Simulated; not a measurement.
# SeO4Zn, PBEsol: a self-consistent calculation at fixed positions

Program: an electronic-structure code (development build), plane waves with its own PAW datasets. The cell is a known structure type with other elements put in, at an estimated volume. It was generated, and needn't be a real material.

## Input

Lengths are in Å, energies in eV and positions fractional. Keys for the starting density, mixing and convergence are left out.

```yaml
crystal:
  lattice:
    - [0.0, 3.684424, 3.684424]
    - [3.684424, 0.0, 3.684424]
    - [3.684424, 3.684424, 0.0]
  atoms:
    - { symbol: Se, position: [0.0, 0.0, 0.0] }
    - { symbol: O, position: [0.88, 0.88, 0.88] }
    - { symbol: O, position: [0.88, 0.88, 0.36] }
    - { symbol: O, position: [0.36, 0.88, 0.88] }
    - { symbol: O, position: [0.88, 0.36, 0.88] }
    - { symbol: Zn, position: [0.75, 0.75, 0.75] }
kpoints:
  mp_grid: { grid: [4, 4, 4], shift: [0.0, 0.0, 0.0] }
magnetization:
  spin_polarized: false
scf:
  occupations: { method: fermi_dirac }
  lower_state_search: "off"
hamiltonian:
  pseudopotentials: { kind: paw }
  xc: pbesol
basis:
  ecutwfc: 420
```

## Result

- Free energy: -10939.5164 eV per cell, -1823.2527 eV per atom (its zero depends on the PAW datasets)
- Energy extrapolated to zero smearing: -10939.5164 eV per cell
- Valence electrons: 52
- k-points at the start of the run: 8
- Spin: not polarised

Electrons near each atom are the smooth valence density's integral over a sphere (radii in Å: Se 1.40, O 0.95, Zn 1.40). The spheres may overlap, only waves up to 11 Å⁻¹ are summed, and the values aren't ionic charges.

| Atom | Electrons |
|---|---|
| Se 1 | 20.41 |
| O 2 | 6.16 |
| O 3 | 6.16 |
| O 4 | 6.16 |
| O 5 | 6.16 |
| Zn 6 | 14.72 |

Long-wave Fourier components of the smooth valence density, as the integral over the cell of the density times exp(-iG·r), in electrons:

| h k l | d, Å | Re | Im |
|---|---|---|---|
| 0 0 1 | 4.254 | 20.6 | 16.5 |
| 0 1 0 | 4.254 | 20.6 | 16.5 |
| 1 0 0 | 4.254 | 20.6 | 16.5 |
| 1 1 1 | 4.254 | 20.6 | -16.5 |
| 0 1 1 | 3.684 | 3.80 | 0.00 |
| 1 0 1 | 3.684 | 3.80 | 0.00 |
| 1 1 0 | 3.684 | 3.80 | 0.00 |
| 1 2 1 | 2.605 | 17.3 | 0.00 |
| 2 1 1 | 2.605 | 17.3 | 0.00 |
| 0 1 -1 | 2.605 | 17.3 | 0.00 |
| 1 0 -1 | 2.605 | 17.3 | 0.00 |
| 1 1 2 | 2.605 | 17.3 | 0.00 |
| 1 -1 0 | 2.605 | 17.3 | 0.00 |
| 0 1 2 | 2.222 | 3.78 | -1.88 |

This state isn't known to be the ground state.
